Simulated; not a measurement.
# RuNaO2, r2SCAN with spin-orbit coupling: a self-consistent calculation at fixed positions

Program: an electronic-structure code (development build), plane waves with its own PAW datasets. The cell is strained, with displaced atoms. It was generated, and needn't be a real material.

## Input

Lengths are in Å, energies in eV and positions fractional. Keys for the starting density, mixing and convergence are left out.

```yaml
crystal:
  lattice:
    - [1.522816, 2.672628, -0.034405]
    - [-1.502038, 2.660631, 0.000913]
    - [-0.071254, -1.812969, 5.723869]
  atoms:
    - { symbol: Ru, position: [0.490417, 0.50808, 0.487737], spin: 2, spin_axis: [0.54313, 0.63622, -0.54793] }
    - { symbol: Na, position: [0.964415, 0.022924, 0.990163] }
    - { symbol: O, position: [0.24735, 0.217343, 0.71171] }
    - { symbol: O, position: [0.749411, 0.753279, 0.28664] }
kpoints:
  mp_grid: { grid: [7, 7, 3], shift: [0.0, 0.5, 0.0] }
magnetization:
  noncollinear: true
  spin_orbit: true
scf:
  occupations: { method: fermi_dirac }
hamiltonian:
  pseudopotentials: { kind: paw_fr }
  xc: r2scan
basis:
  ecutwfc: 500
```

## Result

- Free energy: -8509.6499 eV per cell, -2127.4125 eV per atom (its zero depends on the PAW datasets)
- Energy extrapolated to zero smearing: -8509.6201 eV per cell
- Valence electrons: 37
- k-points at the start of the run: 147
- Spin: spinor wavefunctions
- Total spin moment of the cell: about (0.5, 0.6, -0.5) μB

Electrons near each atom are the smooth valence density's integral over a sphere (radii in Å: Ru 1.40, Na 1.40, O 0.95). The spheres may overlap, only waves up to 11 Å⁻¹ are summed, and the values aren't ionic charges. The spin moments are the program's own, under a smooth weight round each atom that overlaps its neighbours', so an atom can show some of a neighbour's spin and they needn't add up to the total.

| Atom | Electrons | Spin moment (x, y, z), μB |
|---|---|---|
| Ru 1 | 15.15 | 0.42, 0.49, -0.42 |
| Na 2 | 8.44 | 0.00, 0.00, 0.00 |
| O 3 | 5.66 | 0.06, 0.07, -0.07 |
| O 4 | 5.69 | 0.07, 0.08, -0.07 |

Long-wave Fourier components of the smooth valence density, as the integral over the cell of the density times exp(-iG·r), in electrons:

| h k l | d, Å | Re | Im |
|---|---|---|---|
| 0 0 1 | 5.711 | -8.16 | -0.54 |
| 0 0 2 | 2.856 | 7.69 | 2.14 |
| 1 1 -1 | 2.640 | -1.18 | 0.77 |
| 1 0 0 | 2.598 | -2.14 | 0.89 |
| 0 1 0 | 2.597 | -1.19 | -0.41 |
| 1 0 -1 | 2.541 | 6.52 | 0.82 |
| 1 1 0 | 2.537 | 6.48 | -0.24 |
| 0 1 -1 | 2.498 | 6.20 | -2.96 |
| 1 1 -2 | 2.276 | 19.4 | -0.67 |
| 0 1 1 | 2.250 | 19.3 | 0.35 |
| 1 0 1 | 2.221 | 18.9 | 2.66 |
| 1 0 -2 | 2.118 | 2.00 | 1.16 |
| 1 1 1 | 2.092 | 1.32 | 0.47 |
| 0 1 -2 | 2.069 | 1.38 | -0.01 |

This state isn't known to be the ground state.
